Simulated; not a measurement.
# PRb, PBE: a self-consistent calculation at fixed positions

Program: an electronic-structure code (development build), plane waves with its own PAW datasets. The system is an isolated atom, molecule or cluster in a periodic box.

## Input

Lengths are in Å, energies in eV and positions fractional. Keys for the starting density, mixing and convergence are left out.

```yaml
crystal:
  lattice:
    - [8.678392, 0.0, 0.0]
    - [0.0, 6.04377, 0.0]
    - [0.0, 0.0, 12.209916]
  atoms:
    - { symbol: P, position: [0.831102, 0.567021, 0.598746] }
    - { symbol: Rb, position: [0.714222, 0.519993, 0.279757] }
kpoints:
  mp_grid: { grid: [1, 1, 1], shift: [0.0, 0.0, 0.0] }
magnetization:
  spin_polarized: false
scf:
  occupations: { method: fermi_dirac }
  lower_state_search: "off"
hamiltonian:
  pseudopotentials: { kind: paw }
  xc: pbe
basis:
  ecutwfc: 420
```

## Result

- Free energy: -4019.0594 eV per cell, -2009.5297 eV per atom (its zero depends on the PAW datasets)
- Energy extrapolated to zero smearing: -4018.8938 eV per cell
- Valence electrons: 14
- k-points at the start of the run: 1
- Spin: not polarised

Electrons near each atom are the smooth valence density's integral over a sphere (radii in Å: P 1.39, Rb 1.40). The spheres may overlap, only waves up to 11 Å⁻¹ are summed, and the values aren't ionic charges.

| Atom | Electrons |
|---|---|
| P 1 | 3.81 |
| Rb 2 | 7.41 |

Long-wave Fourier components of the smooth valence density, as its integral over the cell times exp(-iG·r), in electrons:

| h k l | d, Å | Re | Im |
|---|---|---|---|
| 0 0 1 | 12.210 | -5.70 | -5.05 |
| 1 0 0 | 8.678 | 0.58 | 11.6 |
| 1 0 1 | 7.074 | 3.43 | -1.68 |
| 1 0 -1 | 7.074 | -6.29 | -7.27 |
| 0 0 2 | 6.105 | -5.10 | -1.10 |
| 0 1 0 | 6.044 | -10.6 | 2.55 |
| 0 1 1 | 5.417 | 4.00 | 3.04 |
| 0 1 -1 | 5.417 | 4.14 | -5.90 |
| 1 0 2 | 4.993 | 2.37 | -6.80 |
| 1 0 -2 | 4.993 | 1.40 | -2.73 |
| 1 1 0 | 4.960 | -2.21 | -8.46 |
| 1 -1 0 | 4.960 | 1.88 | -9.51 |
| 1 1 1 | 4.595 | -2.80 | 0.65 |
| 1 1 -1 | 4.595 | 6.89 | 4.85 |

This state isn't known to be the ground state.
